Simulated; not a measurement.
# TlCs2F6Tb, r2SCAN: a self-consistent calculation at fixed positions

Program: an electronic-structure code (development build), plane waves with its own PAW datasets. The cell is a known structure type with other elements put in, at an estimated volume. It was generated, and needn't be a real material.

## Input

Lengths are in Å, energies in eV and positions fractional. Keys for the starting density, mixing and convergence are left out.

```yaml
crystal:
  lattice:
    - [0.0, 4.821476, 4.821476]
    - [4.821476, 0.0, 4.821476]
    - [4.821476, 4.821476, 0.0]
  atoms:
    - { symbol: Tl, position: [0.5, 0.5, 0.5] }
    - { symbol: Cs, position: [0.25, 0.25, 0.25] }
    - { symbol: Cs, position: [0.75, 0.75, 0.75] }
    - { symbol: F, position: [0.782, 0.218, 0.218] }
    - { symbol: F, position: [0.218, 0.782, 0.218] }
    - { symbol: F, position: [0.218, 0.782, 0.782] }
    - { symbol: F, position: [0.782, 0.218, 0.782] }
    - { symbol: F, position: [0.218, 0.218, 0.782] }
    - { symbol: F, position: [0.782, 0.782, 0.218] }
    - { symbol: Tb, position: [0.0, 0.0, 0.0] }
kpoints:
  mp_grid: { grid: [3, 3, 3], shift: [0.0, 0.0, 0.0] }
magnetization:
  spin_polarized: false
scf:
  occupations: { method: cold, width: 0.0143 }
hamiltonian:
  pseudopotentials: { kind: paw }
  xc: r2scan
basis:
  ecutwfc: 500
```

## Result

- Free energy: -37655.1178 eV per cell, -3765.5118 eV per atom (its zero depends on the PAW datasets)
- Energy extrapolated to zero smearing: -37655.1178 eV per cell
- Valence electrons: 92
- k-points at the start of the run: 14 (the crystal's symmetry wasn't imposed)
- Spin: not polarised

Electrons near each atom are the smooth valence density's integral over a sphere (radii in Å: Tl 1.40, Cs 1.40, F 0.96, Tb 1.40). The spheres may overlap, only waves up to 11 Å⁻¹ are summed, and the values aren't ionic charges.

| Atom | Electrons |
|---|---|
| Tl 1 | 11.13 |
| Cs 2 | 6.66 |
| Cs 3 | 6.66 |
| F 4 | 6.75 |
| F 5 | 6.75 |
| F 6 | 6.75 |
| F 7 | 6.75 |
| F 8 | 6.75 |
| F 9 | 6.75 |
| Tb 10 | 17.25 |

Long-wave Fourier components of the smooth valence density, as its integral over the cell times exp(-iG·r), in electrons:

| h k l | d, Å | Re | Im |
|---|---|---|---|
| 0 1 0 | 5.567 | 13.3 | 0.00 |
| 1 0 0 | 5.567 | 13.3 | 0.00 |
| 1 1 1 | 5.567 | 13.3 | 0.00 |
| 0 0 1 | 5.567 | 13.3 | 0.00 |
| 0 1 1 | 4.822 | 27.8 | 0.00 |
| 1 0 1 | 4.822 | 27.8 | 0.00 |
| 1 1 0 | 4.822 | 27.8 | 0.00 |
| 1 -1 0 | 3.409 | 18.0 | 0.00 |
| 0 1 -1 | 3.409 | 18.0 | 0.00 |
| 1 0 -1 | 3.409 | 18.0 | 0.00 |
| 1 2 1 | 3.409 | 18.0 | 0.00 |
| 2 1 1 | 3.409 | 18.0 | 0.00 |
| 1 1 2 | 3.409 | 18.0 | 0.00 |
| 0 1 2 | 2.908 | 2.74 | 0.00 |

This state isn't known to be the ground state.
